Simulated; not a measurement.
# Pr2Sn2Cl2, PBE: a self-consistent calculation at fixed positions

Program: an electronic-structure code (development build), plane waves with its own PAW datasets. The cell is a known structure type with other elements put in, then strained and with its atoms displaced. It was generated, and needn't be a real material.

## Input

Lengths are in Å, energies in eV and positions fractional. Keys for the starting density, mixing and convergence are left out.

```yaml
crystal:
  lattice:
    - [0.134434, 4.657982, 0.11139]
    - [4.70775, 0.134434, -0.004192]
    - [2.428306, 2.204495, -8.132803]
  atoms:
    - { symbol: Pr, position: [0.583125, 0.569896, 0.810424], spin: 2.0 }
    - { symbol: Pr, position: [0.327746, 0.871608, 0.317292], spin: 2.0 }
    - { symbol: Sn, position: [0.159757, 0.178383, 0.648194] }
    - { symbol: Sn, position: [0.914779, 0.448284, 0.156877] }
    - { symbol: Cl, position: [0.987287, 0.983521, 0.999853] }
    - { symbol: Cl, position: [0.757473, 0.24235, 0.498554] }
kpoints:
  mp_grid: { grid: [4, 4, 3], shift: [0.5, 0.5, 0.0] }
magnetization:
  spin_polarized: true
scf:
  occupations: { method: fermi_dirac }
hamiltonian:
  pseudopotentials: { kind: paw }
  xc: pbe
basis:
  ecutwfc: 420
```

## Result

- Free energy: -28078.5273 eV per cell, -4679.7546 eV per atom (its zero depends on the PAW datasets)
- Energy extrapolated to zero smearing: -28078.3390 eV per cell
- Valence electrons: 68
- k-points at the start of the run: 24
- Spin: collinear
- Total spin moment of the cell: about 5.7 μB

Electrons near each atom are the smooth valence density's integral over a sphere (radii in Å: Pr 1.40, Sn 1.40, Cl 1.28). The spheres may overlap, only waves up to 11 Å⁻¹ are summed, and the values aren't ionic charges. The spin moments are the program's own, from other spheres that don't overlap.

| Atom | Electrons | Spin moment, μB |
|---|---|---|
| Pr 1 | 10.39 | 2.55 |
| Pr 2 | 10.39 | 2.52 |
| Sn 3 | 12.29 | 0.01 |
| Sn 4 | 12.27 | 0.00 |
| Cl 5 | 6.23 | 0.03 |
| Cl 6 | 6.26 | 0.03 |

Long-wave Fourier components of the smooth valence density, as its integral over the cell times exp(-iG·r), in electrons:

| h k l | d, Å | Re | Im |
|---|---|---|---|
| 0 0 1 | 8.179 | -1.03 | -0.27 |
| 1 0 0 | 4.528 | 8.94 | -1.51 |
| 0 1 1 | 4.524 | -1.89 | 7.95 |
| 0 1 0 | 4.514 | -2.14 | -7.87 |
| 1 0 1 | 4.417 | 6.44 | 2.27 |
| 0 0 2 | 4.090 | -8.52 | -7.76 |
| 1 0 -1 | 3.623 | 3.18 | 12.7 |
| 0 1 2 | 3.568 | -8.34 | -2.14 |
| 0 1 -1 | 3.554 | -13.6 | 6.55 |
| 1 0 2 | 3.458 | 5.05 | -11.9 |
| 1 1 1 | 3.405 | -0.14 | 4.78 |
| 1 -1 0 | 3.215 | 0.38 | -2.74 |
| 1 1 0 | 3.180 | 2.90 | -23.8 |
| 1 1 2 | 3.108 | 1.96 | 25.4 |

This state isn't known to be the ground state. An open f shell has many self-consistent states, and a run often ends in a higher one.
